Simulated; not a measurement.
# GaRu, RPBE with spin-orbit coupling: a self-consistent calculation at fixed positions

Program: an electronic-structure code (development build), plane waves with its own PAW datasets. The cell matches entry 1523920 of the Crystallography Open Database, at 0.978 times its volume per atom.

## Input

Lengths are in Å, energies in eV and positions fractional. Keys for the starting density, mixing and convergence are left out.

```yaml
crystal:
  lattice:
    - [2.987408, 0.0, 0.0]
    - [0.0, 2.987408, 0.0]
    - [0.0, 0.0, 2.987408]
  atoms:
    - { symbol: Ga, position: [0.0, 0.0, 0.0] }
    - { symbol: Ru, position: [0.5, 0.5, 0.5], spin: 2, spin_axis: [0.0, 0.0, 1.0] }
kpoints:
  mp_grid: { grid: [6, 6, 6], shift: [0.0, 0.0, 0.0] }
magnetization:
  noncollinear: true
  spin_orbit: true
scf:
  occupations: { method: fermi_dirac, width: 0.0895 }
hamiltonian:
  pseudopotentials: { kind: paw_fr }
  xc: rpbe
basis:
  ecutwfc: 420
```

## Result

- Free energy: -9676.7012 eV per cell, -4838.3506 eV per atom (its zero depends on the PAW datasets)
- Energy extrapolated to zero smearing: -9676.6800 eV per cell
- Valence electrons: 29
- k-points at the start of the run: 40
- Spin: spinor wavefunctions, with every site's spin moment under 0.01 μB

Electrons near each atom are the smooth valence density's integral over a sphere (radii in Å: Ga 1.40, Ru 1.40). The spheres may overlap, only waves up to 11 Å⁻¹ are summed, and the values aren't ionic charges.

| Atom | Electrons |
|---|---|
| Ga 1 | 12.60 |
| Ru 2 | 15.46 |

Long-wave Fourier components of the smooth valence density, as its integral over the cell times exp(-iG·r), in electrons:

| h k l | d, Å | Re | Im |
|---|---|---|---|
| 0 0 1 | 2.987 | -0.61 | 0.00 |
| 0 1 0 | 2.987 | -0.61 | 0.00 |
| 1 0 0 | 2.987 | -0.61 | 0.00 |
| 0 1 1 | 2.112 | 13.5 | 0.00 |
| 0 1 -1 | 2.112 | 13.5 | 0.00 |
| 1 0 1 | 2.112 | 13.5 | 0.00 |
| 1 0 -1 | 2.112 | 13.5 | 0.00 |
| 1 1 0 | 2.112 | 13.5 | 0.00 |
| 1 -1 0 | 2.112 | 13.5 | 0.00 |
| 1 1 1 | 1.725 | 1.75 | 0.00 |
| 1 1 -1 | 1.725 | 1.75 | 0.00 |
| 1 -1 1 | 1.725 | 1.75 | 0.00 |
| 1 -1 -1 | 1.725 | 1.75 | 0.00 |
| 0 0 2 | 1.494 | 8.40 | 0.00 |

This state isn't known to be the ground state.
